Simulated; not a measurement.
# Br6Au2, PBE: a self-consistent calculation at fixed positions

Program: an electronic-structure code (development build), plane waves with its own PAW datasets. The cell is a known structure type with other elements put in, then strained and with its atoms displaced. It was generated, and needn't be a real material.

## Input

Lengths are in Å, energies in eV and positions fractional. Keys for the starting density, mixing and convergence are left out.

```yaml
crystal:
  lattice:
    - [5.650641, -0.045216, 0.019005]
    - [-2.864478, 4.824451, -0.003665]
    - [0.034651, 0.012288, 10.036007]
  atoms:
    - { symbol: Br, position: [0.321476, 0.594539, 0.565746] }
    - { symbol: Br, position: [0.705751, 0.316816, 0.099221] }
    - { symbol: Br, position: [0.349267, 0.668432, 0.925289] }
    - { symbol: Br, position: [0.713338, 0.365836, 0.423112] }
    - { symbol: Au, position: [0.037836, 0.026645, 0.250885] }
    - { symbol: Au, position: [0.914459, 0.964621, 0.786038] }
    - { symbol: Br, position: [0.331724, 0.689473, 0.234829] }
    - { symbol: Br, position: [0.685916, 0.372796, 0.761076] }
kpoints:
  mp_grid: { grid: [4, 4, 2], shift: [0.5, 0.0, 0.5] }
magnetization:
  spin_polarized: false
scf:
  occupations: { method: methfessel_paxton, width: 0.0104 }
  lower_state_search: "off"
hamiltonian:
  pseudopotentials: { kind: paw }
  xc: pbe
basis:
  ecutwfc: 420
```

## Result

- Free energy: -42992.3670 eV per cell, -5374.0459 eV per atom (its zero depends on the PAW datasets)
- Energy extrapolated to zero smearing: -42992.3669 eV per cell
- Valence electrons: 80
- k-points at the start of the run: 16
- Spin: not polarised

Electrons near each atom are the smooth valence density's integral over a sphere (radii in Å: Br 1.40, Au 1.40). The spheres may overlap, only waves up to 11 Å⁻¹ are summed, and the values aren't ionic charges.

| Atom | Electrons |
|---|---|
| Br 1 | 5.77 |
| Br 2 | 5.79 |
| Br 3 | 5.80 |
| Br 4 | 5.76 |
| Au 5 | 17.41 |
| Au 6 | 17.43 |
| Br 7 | 5.77 |
| Br 8 | 5.80 |

Long-wave Fourier components of the smooth valence density, as its integral over the cell times exp(-iG·r), in electrons:

| h k l | d, Å | Re | Im |
|---|---|---|---|
| 0 0 1 | 10.036 | 4.37 | -1.69 |
| 0 0 2 | 5.018 | -28.7 | 6.50 |
| 1 -1 0 | 4.904 | 15.8 | 5.18 |
| 1 0 0 | 4.836 | 16.5 | 5.64 |
| 0 1 0 | 4.801 | 13.3 | 0.75 |
| 1 -1 1 | 4.415 | -3.91 | 3.67 |
| 1 -1 -1 | 4.398 | 6.08 | -0.57 |
| 1 0 1 | 4.369 | -9.26 | -0.60 |
| 1 0 -1 | 4.344 | 12.8 | 4.11 |
| 0 1 1 | 4.335 | 0.31 | -0.31 |
| 0 1 -1 | 4.327 | 10.4 | 3.78 |
| 1 -1 2 | 3.516 | -24.7 | 5.69 |
| 1 -1 -2 | 3.499 | -23.5 | -6.17 |
| 1 0 2 | 3.494 | -26.5 | 0.92 |

This state isn't known to be the ground state.
